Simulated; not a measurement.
# PdMn3N, a composed functional: a self-consistent calculation at fixed positions

Program: an electronic-structure code (development build), plane waves with its own PAW datasets. The cell matches entry 1009045 of the Crystallography Open Database, at 0.961 times its volume per atom.

## Input

Lengths are in Å, energies in eV and positions fractional. Keys for the starting density, mixing and convergence are left out.

```yaml
crystal:
  lattice:
    - [3.92686781, 0.0, 0.0]
    - [0.0, 3.92686781, 0.0]
    - [0.0, 0.0, 3.92686781]
  atoms:
    - { symbol: Pd, position: [0.0, 0.0, 0.0] }
    - { symbol: Mn, position: [0.0, 0.5, 0.5] }
    - { symbol: Mn, position: [0.5, 0.0, 0.5] }
    - { symbol: Mn, position: [0.5, 0.5, 0.0] }
    - { symbol: "N", position: [0.5, 0.5, 0.5] }
kpoints:
  mp_grid: { grid: [5, 5, 5], shift: [0.5, 0.5, 0.5] }
magnetization:
  spin_polarized: false
scf:
  occupations: { method: fermi_dirac, width: 0.0354 }
  lower_state_search: "off"
hamiltonian:
  pseudopotentials: { kind: paw }
  xc: { exchange: { slater: 0.44, pbe: 0.56 }, correlation: lyp }
basis:
  ecutwfc: 420
```

## Result

- Free energy: -18854.9067 eV per cell, -3770.9813 eV per atom (its zero depends on the PAW datasets)
- Energy extrapolated to zero smearing: -18854.8870 eV per cell
- Valence electrons: 68
- k-points at the start of the run: 10
- Spin: not polarised

Electrons near each atom are the smooth valence density's integral over a sphere (radii in Å: Pd 1.40, Mn 1.40, N 1.02). The spheres may overlap, only waves up to 11 Å⁻¹ are summed, and the values aren't ionic charges.

| Atom | Electrons |
|---|---|
| Pd 1 | 17.32 |
| Mn 2 | 14.88 |
| Mn 3 | 14.88 |
| Mn 4 | 14.88 |
| N 5 | 5.12 |

Long-wave Fourier components of the smooth valence density, as its integral over the cell times exp(-iG·r), in electrons:

| h k l | d, Å | Re | Im |
|---|---|---|---|
| 0 0 1 | 3.927 | -1.99 | 0.00 |
| 0 1 0 | 3.927 | -1.99 | 0.00 |
| 1 0 0 | 3.927 | -1.99 | 0.00 |
| 0 1 1 | 2.777 | 4.08 | 0.00 |
| 0 1 -1 | 2.777 | 4.08 | 0.00 |
| 1 0 1 | 2.777 | 4.08 | 0.00 |
| 1 0 -1 | 2.777 | 4.08 | 0.00 |
| 1 1 0 | 2.777 | 4.08 | 0.00 |
| 1 -1 0 | 2.777 | 4.08 | 0.00 |
| 1 1 1 | 2.267 | 31.4 | 0.00 |
| 1 1 -1 | 2.267 | 31.4 | 0.00 |
| 1 -1 1 | 2.267 | 31.4 | 0.00 |
| 1 -1 -1 | 2.267 | 31.4 | 0.00 |
| 0 0 2 | 1.963 | 31.1 | 0.00 |

This state isn't known to be the ground state.
